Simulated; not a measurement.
# O4Zr2, PBE: a self-consistent calculation at fixed positions

Program: an electronic-structure code (development build), plane waves with its own PAW datasets. The cell is strained, with displaced atoms. It was generated, and needn't be a real material.

## Input

Lengths are in Å, energies in eV and positions fractional. Keys for the starting density, mixing and convergence are left out.

```yaml
crystal:
  lattice:
    - [3.64445513, -0.00535475, 0.0292636]
    - [-0.00535475, 3.62643151, -0.00373297]
    - [0.04222003, -0.00538574, 5.21676778]
  atoms:
    - { symbol: O, position: [0.00065304, 0.49297818, 0.04200074] }
    - { symbol: O, position: [0.01051455, 0.49816092, 0.5404236] }
    - { symbol: O, position: [0.51335032, 0.99647821, 0.45352412] }
    - { symbol: O, position: [0.50725756, 0.00645751, 0.94899759] }
    - { symbol: Zr, position: [0.0088293, 0.99402788, 0.00730719] }
    - { symbol: Zr, position: [0.48506687, 0.50428998, 0.50943867] }
kpoints:
  mp_grid: { grid: [5, 5, 4], shift: [0.0, 0.5, 0.0] }
magnetization:
  spin_polarized: false
scf:
  occupations: { method: methfessel_paxton, width: 0.0955 }
  lower_state_search: "off"
hamiltonian:
  pseudopotentials: { kind: paw }
  xc: pbe
basis:
  ecutwfc: 420
```

## Result

- Free energy: -10639.1533 eV per cell, -1773.1922 eV per atom (its zero depends on the PAW datasets)
- Energy extrapolated to zero smearing: -10639.1533 eV per cell
- Valence electrons: 48
- k-points at the start of the run: 51
- Spin: not polarised

Electrons near each atom are the smooth valence density's integral over a sphere (radii in Å: O 0.95, Zr 1.40). The spheres may overlap, only waves up to 11 Å⁻¹ are summed, and the values aren't ionic charges.

| Atom | Electrons |
|---|---|
| O 1 | 6.00 |
| O 2 | 6.01 |
| O 3 | 5.97 |
| O 4 | 5.96 |
| Zr 5 | 11.72 |
| Zr 6 | 11.83 |

Long-wave Fourier components of the smooth valence density, as its integral over the cell times exp(-iG·r), in electrons:

| h k l | d, Å | Re | Im |
|---|---|---|---|
| 0 0 1 | 5.216 | -0.06 | 0.22 |
| 1 0 0 | 3.644 | 0.03 | -0.77 |
| 0 1 0 | 3.626 | -0.02 | 0.09 |
| 1 0 1 | 3.010 | 12.0 | -0.46 |
| 0 1 -1 | 2.980 | 11.7 | 0.11 |
| 0 1 1 | 2.975 | 11.8 | -0.81 |
| 1 0 -1 | 2.965 | 11.5 | 1.13 |
| 0 0 2 | 2.608 | 24.4 | -0.44 |
| 1 -1 0 | 2.574 | -6.68 | 1.12 |
| 1 1 0 | 2.567 | -6.65 | 0.91 |
| 1 -1 1 | 2.320 | 0.05 | -1.38 |
| 1 1 1 | 2.312 | -0.10 | -0.62 |
| 1 -1 -1 | 2.297 | -0.01 | -1.34 |
| 1 1 -1 | 2.294 | 0.20 | -0.61 |

This state isn't known to be the ground state.
